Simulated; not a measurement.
# Co4N2, PBE with spin-orbit coupling: a self-consistent calculation at fixed positions

Program: an electronic-structure code (development build), plane waves with its own PAW datasets. The cell matches entry 1528414 of the Crystallography Open Database, at 0.971 times its volume per atom.

## Input

Lengths are in Å, energies in eV and positions fractional. Keys for the starting density, mixing and convergence are left out.

```yaml
crystal:
  lattice:
    - [2.825829, 0.0, 0.0]
    - [0.0, 4.560938, 0.0]
    - [0.0, 0.0, 4.302172]
  atoms:
    - { symbol: Co, position: [0.0, 0.325, 0.261], spin: 3, spin_axis: [0.0, 0.0, 1.0] }
    - { symbol: Co, position: [0.5, 0.175, 0.761], spin: 3, spin_axis: [0.0, 0.0, 1.0] }
    - { symbol: Co, position: [0.0, 0.675, 0.739], spin: 3, spin_axis: [0.0, 0.0, 1.0] }
    - { symbol: Co, position: [0.5, 0.825, 0.239], spin: 3, spin_axis: [0.0, 0.0, 1.0] }
    - { symbol: "N", position: [0.0, 0.0, 0.0] }
    - { symbol: "N", position: [0.5, 0.5, 0.5] }
kpoints:
  mp_grid: { grid: [6, 4, 4], shift: [0.0, 0.0, 0.5] }
magnetization:
  noncollinear: true
  spin_orbit: true
scf:
  occupations: { method: fermi_dirac, width: 0.0936 }
hamiltonian:
  pseudopotentials: { kind: paw_fr }
  xc: pbe
basis:
  ecutwfc: 420
```

## Result

- Free energy: -21273.1527 eV per cell, -3545.5255 eV per atom (its zero depends on the PAW datasets)
- Energy extrapolated to zero smearing: -21273.0707 eV per cell
- Valence electrons: 78
- k-points at the start of the run: 24
- Spin: spinor wavefunctions, with every site's spin moment under 0.01 μB

Electrons near each atom are the smooth valence density's integral over a sphere (radii in Å: Co 1.39, N 1.02). The spheres may overlap, only waves up to 11 Å⁻¹ are summed, and the values aren't ionic charges.

| Atom | Electrons |
|---|---|
| Co 1 | 17.52 |
| Co 2 | 17.52 |
| Co 3 | 17.52 |
| Co 4 | 17.52 |
| N 5 | 5.16 |
| N 6 | 5.16 |

Long-wave Fourier components of the smooth valence density, as its integral over the cell times exp(-iG·r), in electrons:

| h k l | d, Å | Re | Im |
|---|---|---|---|
| 0 1 1 | 3.130 | 8.28 | 0.00 |
| 0 1 -1 | 3.130 | 8.28 | 0.00 |
| 1 1 0 | 2.402 | -14.7 | 0.00 |
| 1 -1 0 | 2.402 | -14.7 | 0.00 |
| 1 0 1 | 2.362 | 2.20 | 0.00 |
| 1 0 -1 | 2.362 | 2.20 | 0.00 |
| 0 2 0 | 2.280 | -20.0 | 0.00 |
| 0 0 2 | 2.151 | -35.7 | 0.00 |
| 1 1 1 | 2.097 | -35.5 | 0.00 |
| 1 1 -1 | 2.097 | 35.5 | 0.00 |
| 1 -1 1 | 2.097 | 35.5 | 0.00 |
| 1 -1 -1 | 2.097 | -35.5 | 0.00 |
| 0 2 1 | 2.015 | 31.1 | 0.00 |
| 0 2 -1 | 2.015 | -31.1 | 0.00 |

This state isn't known to be the ground state.
